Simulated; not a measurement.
# RbAlF4, PBE: a self-consistent calculation at fixed positions

Program: an electronic-structure code (development build), plane waves with its own PAW datasets. The cell is strained, with displaced atoms. It was generated, and needn't be a real material.

## Input

Lengths are in Å, energies in eV and positions fractional. Keys for the starting density, mixing and convergence are left out.

```yaml
crystal:
  lattice:
    - [3.497489, 0.134366, -0.103214]
    - [0.134366, 3.627236, 0.003786]
    - [-0.177903, 0.006526, 6.104368]
  atoms:
    - { symbol: Rb, position: [0.521138, 0.493241, 0.501589] }
    - { symbol: Al, position: [0.041578, 0.97259, 0.984407] }
    - { symbol: F, position: [0.499589, 0.986611, 0.988693] }
    - { symbol: F, position: [0.997151, 0.495027, 0.012735] }
    - { symbol: F, position: [0.987525, 0.02493, 0.259] }
    - { symbol: F, position: [0.996281, 0.006486, 0.733974] }
kpoints:
  mp_grid: { grid: [5, 5, 3], shift: [0.5, 0.5, 0.0] }
magnetization:
  spin_polarized: false
scf:
  occupations: { method: methfessel_paxton, width: 0.1104 }
  lower_state_search: "off"
hamiltonian:
  pseudopotentials: { kind: paw }
  xc: pbe
basis:
  ecutwfc: 420
```

## Result

- Free energy: -7045.4891 eV per cell, -1174.2482 eV per atom (its zero depends on the PAW datasets)
- Energy extrapolated to zero smearing: -7045.4891 eV per cell
- Valence electrons: 40
- k-points at the start of the run: 38
- Spin: not polarised

Electrons near each atom are the smooth valence density's integral over a sphere (radii in Å: Rb 1.40, Al 1.40, F 0.96). The spheres may overlap, only waves up to 11 Å⁻¹ are summed, and the values aren't ionic charges.

| Atom | Electrons |
|---|---|
| Rb 1 | 7.48 |
| Al 2 | 6.96 |
| F 3 | 6.90 |
| F 4 | 6.84 |
| F 5 | 6.81 |
| F 6 | 6.88 |

Long-wave Fourier components of the smooth valence density, as its integral over the cell times exp(-iG·r), in electrons:

| h k l | d, Å | Re | Im |
|---|---|---|---|
| 0 0 1 | 6.096 | 6.95 | 0.12 |
| 0 1 0 | 3.619 | 7.60 | -0.94 |
| 1 0 0 | 3.486 | 7.65 | 1.14 |
| 0 1 1 | 3.120 | 3.24 | 1.54 |
| 1 0 -1 | 3.106 | 3.56 | 0.17 |
| 0 1 -1 | 3.105 | 4.63 | -0.25 |
| 0 0 2 | 3.048 | 4.64 | -0.55 |
| 1 0 1 | 2.952 | 3.87 | -1.46 |
| 1 1 0 | 2.611 | 3.64 | -1.53 |
| 1 1 -1 | 2.436 | -13.0 | -0.49 |
| 1 -1 0 | 2.421 | 2.94 | 1.25 |
| 1 1 1 | 2.366 | -13.2 | -0.28 |
| 1 0 -2 | 2.365 | -12.2 | 1.63 |
| 0 1 2 | 2.338 | -12.0 | 2.17 |

This state isn't known to be the ground state.
